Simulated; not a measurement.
# NY, PBE: a self-consistent calculation at fixed positions

Program: an electronic-structure code (development build), plane waves with its own PAW datasets. The cell matches entry 1538753 of the Crystallography Open Database, at 1.013 times its volume per atom.

## Input

Lengths are in Å, energies in eV and positions fractional. Keys for the starting density, mixing and convergence are left out.

```yaml
crystal:
  lattice:
    - [0.0, 2.457639, 2.457639]
    - [2.457639, 0.0, 2.457639]
    - [2.457639, 2.457639, 0.0]
  atoms:
    - { symbol: "N", position: [0.0, 0.0, 0.0] }
    - { symbol: "Y", position: [0.5, 0.5, 0.5] }
kpoints:
  mp_grid: { grid: [6, 6, 6], shift: [0.0, 0.0, 0.0] }
magnetization:
  spin_polarized: false
scf:
  occupations: { method: fermi_dirac }
  lower_state_search: "off"
hamiltonian:
  pseudopotentials: { kind: paw }
  xc: pbe
basis:
  ecutwfc: 420
```

## Result

- Free energy: -4236.0738 eV per cell, -2118.0369 eV per atom (its zero depends on the PAW datasets)
- Energy extrapolated to zero smearing: -4236.0717 eV per cell
- Valence electrons: 16
- k-points at the start of the run: 16
- Spin: not polarised

Electrons near each atom are the smooth valence density's integral over a sphere (radii in Å: N 1.02, Y 1.40). The spheres may overlap, only waves up to 11 Å⁻¹ are summed, and the values aren't ionic charges.

| Atom | Electrons |
|---|---|
| N 1 | 4.82 |
| Y 2 | 9.02 |

Long-wave Fourier components of the smooth valence density, as its integral over the cell times exp(-iG·r), in electrons:

| h k l | d, Å | Re | Im |
|---|---|---|---|
| 0 0 1 | 2.838 | -1.60 | 0.00 |
| 0 1 0 | 2.838 | -1.60 | 0.00 |
| 1 0 0 | 2.838 | -1.60 | 0.00 |
| 1 1 1 | 2.838 | -1.60 | 0.00 |
| 0 1 1 | 2.458 | 6.97 | 0.00 |
| 1 0 1 | 2.458 | 6.97 | 0.00 |
| 1 1 0 | 2.458 | 6.97 | 0.00 |
| 0 1 -1 | 1.738 | 3.50 | 0.00 |
| 1 0 -1 | 1.738 | 3.50 | 0.00 |
| 1 1 2 | 1.738 | 3.50 | 0.00 |
| 1 2 1 | 1.738 | 3.50 | 0.00 |
| 1 -1 0 | 1.738 | 3.50 | 0.00 |
| 2 1 1 | 1.738 | 3.50 | 0.00 |
| 1 2 2 | 1.482 | -0.28 | 0.00 |

This state isn't known to be the ground state.
